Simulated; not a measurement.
# La2GeMgO6, r2SCAN: a self-consistent calculation at fixed positions

Program: an electronic-structure code (development build), plane waves with its own PAW datasets. The cell is strained, with displaced atoms. It was generated, and needn't be a real material.

## Input

Lengths are in Å, energies in eV and positions fractional. Keys for the starting density, mixing and convergence are left out.

```yaml
crystal:
  lattice:
    - [2.806171, 1.545597, 4.66147]
    - [-2.929247, 1.803692, 4.645382]
    - [0.161978, -3.174826, 4.590942]
  atoms:
    - { symbol: La, position: [0.768873, 0.754938, 0.746135] }
    - { symbol: Ge, position: [0.519358, 0.49117, 0.540201] }
    - { symbol: Mg, position: [0.980788, 0.00243, 0.018969] }
    - { symbol: O, position: [0.69347, 0.249324, 0.79987] }
    - { symbol: O, position: [0.780249, 0.686996, 0.264843] }
    - { symbol: O, position: [0.275947, 0.823886, 0.643371] }
    - { symbol: O, position: [0.155681, 0.328876, 0.759714] }
    - { symbol: O, position: [0.727641, 0.202126, 0.33846] }
    - { symbol: O, position: [0.341135, 0.724202, 0.228377] }
    - { symbol: La, position: [0.237031, 0.271185, 0.270671] }
kpoints:
  mp_grid: { grid: [4, 4, 4], shift: [0.5, 0.5, 0.0] }
magnetization:
  spin_polarized: false
scf:
  occupations: { method: fermi_dirac }
  lower_state_search: "off"
hamiltonian:
  pseudopotentials: { kind: paw }
  xc: r2scan
basis:
  ecutwfc: 500
```

## Result

- Free energy: -22183.5214 eV per cell, -2218.3521 eV per atom (its zero depends on the PAW datasets)
- Energy extrapolated to zero smearing: -22183.5214 eV per cell
- Valence electrons: 82
- k-points at the start of the run: 32
- Spin: not polarised

Electrons near each atom are the smooth valence density's integral over a sphere (radii in Å: La 1.40, Ge 1.40, Mg 1.40, O 0.95). The spheres may overlap, only waves up to 11 Å⁻¹ are summed, and the values aren't ionic charges.

| Atom | Electrons |
|---|---|
| La 1 | 8.13 |
| Ge 2 | 14.23 |
| Mg 3 | 9.45 |
| O 4 | 5.78 |
| O 5 | 5.77 |
| O 6 | 5.75 |
| O 7 | 5.70 |
| O 8 | 5.74 |
| O 9 | 5.68 |
| La 10 | 8.10 |

Long-wave Fourier components of the smooth valence density, as its integral over the cell times exp(-iG·r), in electrons:

| h k l | d, Å | Re | Im |
|---|---|---|---|
| 0 1 0 | 4.824 | -5.40 | -0.84 |
| 1 1 1 | 4.631 | -5.18 | 3.40 |
| 0 0 1 | 4.529 | -7.83 | 1.28 |
| 1 0 0 | 4.508 | -4.14 | 3.68 |
| 1 0 1 | 4.113 | 15.1 | 0.55 |
| 1 1 0 | 4.016 | 15.3 | -1.38 |
| 0 1 1 | 3.879 | 16.2 | -2.59 |
| 0 1 -1 | 2.923 | 11.5 | 0.90 |
| 1 2 1 | 2.886 | 15.7 | -3.84 |
| 1 -1 0 | 2.859 | 12.8 | 2.09 |
| 2 1 1 | 2.826 | 16.1 | -5.50 |
| 1 1 2 | 2.787 | 14.8 | -5.70 |
| 1 0 -1 | 2.704 | 14.8 | 1.12 |
| 1 -1 1 | 2.519 | 1.57 | 2.70 |

This state isn't known to be the ground state.
